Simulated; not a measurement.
# BeBr2, a composed functional: a self-consistent calculation at fixed positions

Program: an electronic-structure code (development build), plane waves with its own PAW datasets. The cell is a known structure type with other elements put in, at an estimated volume. It was generated, and needn't be a real material.

## Input

Lengths are in Å, energies in eV and positions fractional. Keys for the starting density, mixing and convergence are left out.

```yaml
crystal:
  lattice:
    - [3.708912, 0.0, 0.0]
    - [-1.854456, 3.212015, 0.0]
    - [0.0, 0.0, 6.009991]
  atoms:
    - { symbol: Be, position: [0.0, 0.0, 0.0] }
    - { symbol: Br, position: [0.33333, 0.66667, 0.25] }
    - { symbol: Br, position: [0.66667, 0.33333, 0.75] }
kpoints:
  mp_grid: { grid: [6, 6, 3], shift: [0.0, 0.0, 0.0] }
magnetization:
  spin_polarized: false
scf:
  occupations: { method: fermi_dirac }
  lower_state_search: "off"
hamiltonian:
  pseudopotentials: { kind: paw }
  xc: { exchange: rpw86, correlation: lyp }
basis:
  ecutwfc: 420
```

## Result

- Free energy: -5731.6932 eV per cell, -1910.5644 eV per atom (its zero depends on the PAW datasets)
- Energy extrapolated to zero smearing: -5731.6932 eV per cell
- Valence electrons: 16
- k-points at the start of the run: 17
- Spin: not polarised

Electrons near each atom are the smooth valence density's integral over a sphere (radii in Å: Be 1.31, Br 1.40). The spheres may overlap, only waves up to 11 Å⁻¹ are summed, and the values aren't ionic charges.

| Atom | Electrons |
|---|---|
| Be 1 | 1.24 |
| Br 2 | 6.05 |
| Br 3 | 6.05 |

Long-wave Fourier components of the smooth valence density, as its integral over the cell times exp(-iG·r), in electrons:

| h k l | d, Å | Re | Im |
|---|---|---|---|
| 0 0 1 | 6.010 | 1.28 | 0.00 |
| 0 1 0 | 3.212 | -2.75 | 0.00 |
| 1 0 0 | 3.212 | -2.75 | 0.00 |
| 1 -1 0 | 3.212 | -2.75 | 0.00 |
| 0 0 2 | 3.005 | -5.34 | 0.00 |
| 0 1 1 | 2.833 | 4.72 | 0.00 |
| 0 1 -1 | 2.833 | -4.16 | 0.00 |
| 1 0 1 | 2.833 | -4.16 | 0.00 |
| 1 0 -1 | 2.833 | 4.72 | 0.00 |
| 1 -1 1 | 2.833 | 4.72 | 0.00 |
| 1 -1 -1 | 2.833 | -4.16 | 0.00 |
| 0 1 2 | 2.194 | 1.31 | 0.00 |
| 0 1 -2 | 2.194 | 1.18 | 0.00 |
| 1 0 2 | 2.194 | 1.18 | 0.00 |

This state isn't known to be the ground state.
